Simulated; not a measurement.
# Si4Ag4Gd2, PBE: a self-consistent calculation at fixed positions

Program: an electronic-structure code (development build), plane waves with its own PAW datasets. The cell is strained, with displaced atoms. It was generated, and needn't be a real material.

## Input

Lengths are in Å, energies in eV and positions fractional. Keys for the starting density, mixing and convergence are left out.

```yaml
crystal:
  lattice:
    - [-0.057792, 8.352843, 0.024344]
    - [4.123501, -0.028896, -0.018006]
    - [2.070529, 2.058062, -5.389147]
  atoms:
    - { symbol: Si, position: [0.181372, 0.335858, 0.242513] }
    - { symbol: Si, position: [0.721434, 0.370178, 0.253974] }
    - { symbol: Si, position: [0.318609, 0.596059, 0.73566] }
    - { symbol: Si, position: [0.812736, 0.640808, 0.715733] }
    - { symbol: Ag, position: [0.383589, 0.241562, 0.543] }
    - { symbol: Ag, position: [0.87245, 0.277498, 0.469083] }
    - { symbol: Ag, position: [0.126329, 0.73726, 0.45601] }
    - { symbol: Ag, position: [0.601965, 0.75473, 0.51739] }
    - { symbol: Gd, position: [0.996325, 0.986332, 0.979282] }
    - { symbol: Gd, position: [0.495185, 0.965896, 0.053102] }
kpoints:
  mp_grid: { grid: [3, 5, 4], shift: [0.5, 0.0, 0.5] }
magnetization:
  spin_polarized: false
scf:
  occupations: { method: fermi_dirac, width: 0.1112 }
  lower_state_search: "off"
hamiltonian:
  pseudopotentials: { kind: paw }
  xc: pbe
basis:
  ecutwfc: 420
```

## Result

- Free energy: -51556.1283 eV per cell, -5155.6128 eV per atom (its zero depends on the PAW datasets)
- Energy extrapolated to zero smearing: -51555.1267 eV per cell
- Valence electrons: 128
- k-points at the start of the run: 30
- Spin: not polarised

Electrons near each atom are the smooth valence density's integral over a sphere (radii in Å: Si 1.40, Ag 1.40, Gd 1.40). The spheres may overlap, only waves up to 11 Å⁻¹ are summed, and the values aren't ionic charges.

| Atom | Electrons |
|---|---|
| Si 1 | 3.56 |
| Si 2 | 3.89 |
| Si 3 | 3.89 |
| Si 4 | 3.49 |
| Ag 5 | 18.50 |
| Ag 6 | 18.68 |
| Ag 7 | 18.46 |
| Ag 8 | 18.55 |
| Gd 9 | 15.82 |
| Gd 10 | 15.79 |

Long-wave Fourier components of the smooth valence density, as its integral over the cell times exp(-iG·r), in electrons:

| h k l | d, Å | Re | Im |
|---|---|---|---|
| 1 0 0 | 7.803 | -1.95 | -0.99 |
| 1 0 1 | 5.430 | 4.26 | -4.18 |
| 0 0 1 | 5.386 | -36.5 | -4.50 |
| 2 0 0 | 3.901 | 24.8 | 2.57 |
| 2 0 1 | 3.886 | 11.6 | -0.48 |
| 0 1 1 | 3.862 | 25.7 | 1.00 |
| 0 1 0 | 3.840 | 17.4 | 3.52 |
| 1 0 -1 | 3.838 | 2.05 | 3.76 |
| 1 -1 0 | 3.657 | -4.93 | 1.06 |
| 1 1 1 | 3.628 | -0.81 | -1.37 |
| 1 -1 -1 | 3.316 | 4.36 | -12.2 |
| 1 1 0 | 3.266 | -1.21 | -3.50 |
| 2 -1 0 | 2.955 | -24.2 | -6.12 |
| 2 1 1 | 2.914 | -24.0 | -0.40 |

This state isn't known to be the ground state.
